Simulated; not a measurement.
# Te6Ta4, a composed functional: a self-consistent calculation at fixed positions

Program: an electronic-structure code (development build), plane waves with its own PAW datasets. The cell is a slab in vacuum. It was generated, and needn't be a real material.

## Input

Lengths are in Å, energies in eV and positions fractional. Keys for the starting density, mixing and convergence are left out.

```yaml
crystal:
  lattice:
    - [7.447195, 0.0, 0.0]
    - [0.723917, 10.407988, 0.0]
    - [0.0, 0.0, 19.5506529]
  atoms:
    - { symbol: Te, position: [0.218726, 0.963748, 0.43476809] }
    - { symbol: Te, position: [0.644679, 0.990144, 0.56523191] }
    - { symbol: Ta, position: [0.067887, 0.371443, 0.4662493] }
    - { symbol: Ta, position: [0.874379, 0.579211, 0.54863328] }
    - { symbol: Ta, position: [0.929798, 0.839442, 0.48753311] }
    - { symbol: Ta, position: [0.979374, 0.113666, 0.51733181] }
    - { symbol: Te, position: [0.625045, 0.693229, 0.44392231] }
    - { symbol: Te, position: [0.279673, 0.229223, 0.56313191] }
    - { symbol: Te, position: [0.186964, 0.613679, 0.48157724] }
    - { symbol: Te, position: [0.706406, 0.327902, 0.5128332] }
kpoints:
  mp_grid: { grid: [3, 2, 1], shift: [0.5, 0.5, 0.0] }
magnetization:
  spin_polarized: false
scf:
  occupations: { method: fermi_dirac, width: 0.0852 }
  lower_state_search: "off"
hamiltonian:
  pseudopotentials: { kind: paw }
  xc:
    exchange: { pbe: { weight: 1.0, kappa: 0.883, mu: 0.2578 } }
    correlation: pbesol
efield:
  axis: 3
  dipole_correction: true
basis:
  ecutwfc: 420
```

## Result

- Free energy: -82158.8749 eV per cell, -8215.8875 eV per atom (its zero depends on the PAW datasets)
- Energy extrapolated to zero smearing: -82158.7110 eV per cell
- Valence electrons: 148
- k-points at the start of the run: 3
- Spin: not polarised

Electrons near each atom are the smooth valence density's integral over a sphere (radii in Å: Te 1.40, Ta 1.40). The spheres may overlap, only waves up to 11 Å⁻¹ are summed, and the values aren't ionic charges.

| Atom | Electrons |
|---|---|
| Te 1 | 14.10 |
| Te 2 | 14.01 |
| Ta 3 | 10.98 |
| Ta 4 | 10.94 |
| Ta 5 | 10.91 |
| Ta 6 | 10.97 |
| Te 7 | 14.03 |
| Te 8 | 14.10 |
| Te 9 | 14.19 |
| Te 10 | 14.07 |

Long-wave Fourier components of the smooth valence density, as its integral over the cell times exp(-iG·r), in electrons:

| h k l | d, Å | Re | Im |
|---|---|---|---|
| 0 0 1 | 19.551 | -140 | 1.63 |
| 0 1 0 | 10.408 | 4.82 | -0.53 |
| 0 0 2 | 9.775 | 117 | -2.61 |
| 0 1 1 | 9.187 | 8.83 | 3.24 |
| 0 1 -1 | 9.187 | -15.0 | -1.89 |
| 1 0 0 | 7.429 | 22.6 | 3.60 |
| 0 1 2 | 7.125 | -22.9 | -5.78 |
| 0 1 -2 | 7.125 | 20.0 | 3.65 |
| 1 0 1 | 6.945 | -29.5 | -6.39 |
| 1 0 -1 | 6.945 | -15.9 | -1.53 |
| 0 0 3 | 6.517 | -85.1 | 2.59 |
| 1 1 0 | 6.255 | -15.2 | -6.21 |
| 1 1 1 | 5.958 | 2.23 | -3.61 |
| 1 1 -1 | 5.958 | 23.2 | 13.8 |

This state isn't known to be the ground state.
